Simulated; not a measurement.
# Au4Br3, a composed functional: a self-consistent calculation at fixed positions

Program: an electronic-structure code (development build), plane waves with its own PAW datasets. The cell is a crystal's, with a point defect. It was generated, and needn't be a real material.

## Input

Lengths are in Å, energies in eV and positions fractional. Keys for the starting density, mixing and convergence are left out.

```yaml
crystal:
  lattice:
    - [-3.448445, 3.539124, 4.704232]
    - [3.447521, -3.542524, 4.70609]
    - [3.52262, 3.616699, -4.706783]
  atoms:
    - { symbol: Au, position: [0.965994, 0.967833, 0.999492] }
    - { symbol: Au, position: [0.961928, 0.47106, 0.974584] }
    - { symbol: Au, position: [0.515119, 0.99159, 0.51654] }
    - { symbol: Au, position: [0.973611, 0.99869, 0.518242] }
    - { symbol: Br, position: [0.435657, 0.21144, 0.316381] }
    - { symbol: Br, position: [0.148365, 0.423334, 0.765632] }
    - { symbol: Br, position: [0.851427, 0.607388, 0.281477] }
kpoints:
  mp_grid: { grid: [3, 3, 4], shift: [0.0, 0.0, 0.5] }
magnetization:
  spin_polarized: false
scf:
  occupations: { method: fermi_dirac }
  lower_state_search: "off"
hamiltonian:
  pseudopotentials: { kind: paw }
  xc:
    exchange: { pbe: { weight: 1.0, kappa: 0.71, mu: 0.2577 } }
    correlation: pbe
basis:
  ecutwfc: 420
```

## Result

- Free energy: -61219.3009 eV per cell, -8745.6144 eV per atom (its zero depends on the PAW datasets)
- Energy extrapolated to zero smearing: -61219.2487 eV per cell
- Valence electrons: 97
- k-points at the start of the run: 18
- Spin: not polarised

Electrons near each atom are the smooth valence density's integral over a sphere (radii in Å: Au 1.40, Br 1.40). The spheres may overlap, only waves up to 11 Å⁻¹ are summed, and the values aren't ionic charges.

| Atom | Electrons |
|---|---|
| Au 1 | 17.56 |
| Au 2 | 17.99 |
| Au 3 | 17.67 |
| Au 4 | 18.02 |
| Br 5 | 6.06 |
| Br 6 | 6.36 |
| Br 7 | 6.48 |

Long-wave Fourier components of the smooth valence density, as its integral over the cell times exp(-iG·r), in electrons:

| h k l | d, Å | Re | Im |
|---|---|---|---|
| 0 1 -1 | 5.697 | -33.8 | 1.39 |
| 1 0 0 | 5.694 | 33.2 | 9.51 |
| 1 0 -1 | 5.601 | 28.0 | -4.66 |
| 0 1 0 | 5.600 | 25.0 | -3.07 |
| 0 0 1 | 5.045 | -2.52 | 1.43 |
| 1 -1 0 | 4.941 | 0.25 | -0.96 |
| 1 1 -1 | 4.705 | 1.34 | -5.30 |
| 1 -1 1 | 3.577 | -10.8 | -5.23 |
| 1 -1 -1 | 3.485 | 10.4 | 1.02 |
| 1 1 -2 | 3.442 | 7.70 | 7.80 |
| 1 1 0 | 3.440 | -8.71 | 6.27 |
| 0 2 -1 | 3.408 | 7.92 | 0.85 |
| 2 0 -1 | 3.407 | -10.0 | 5.16 |
| 0 1 -2 | 3.039 | 25.2 | 12.1 |

This state isn't known to be the ground state.
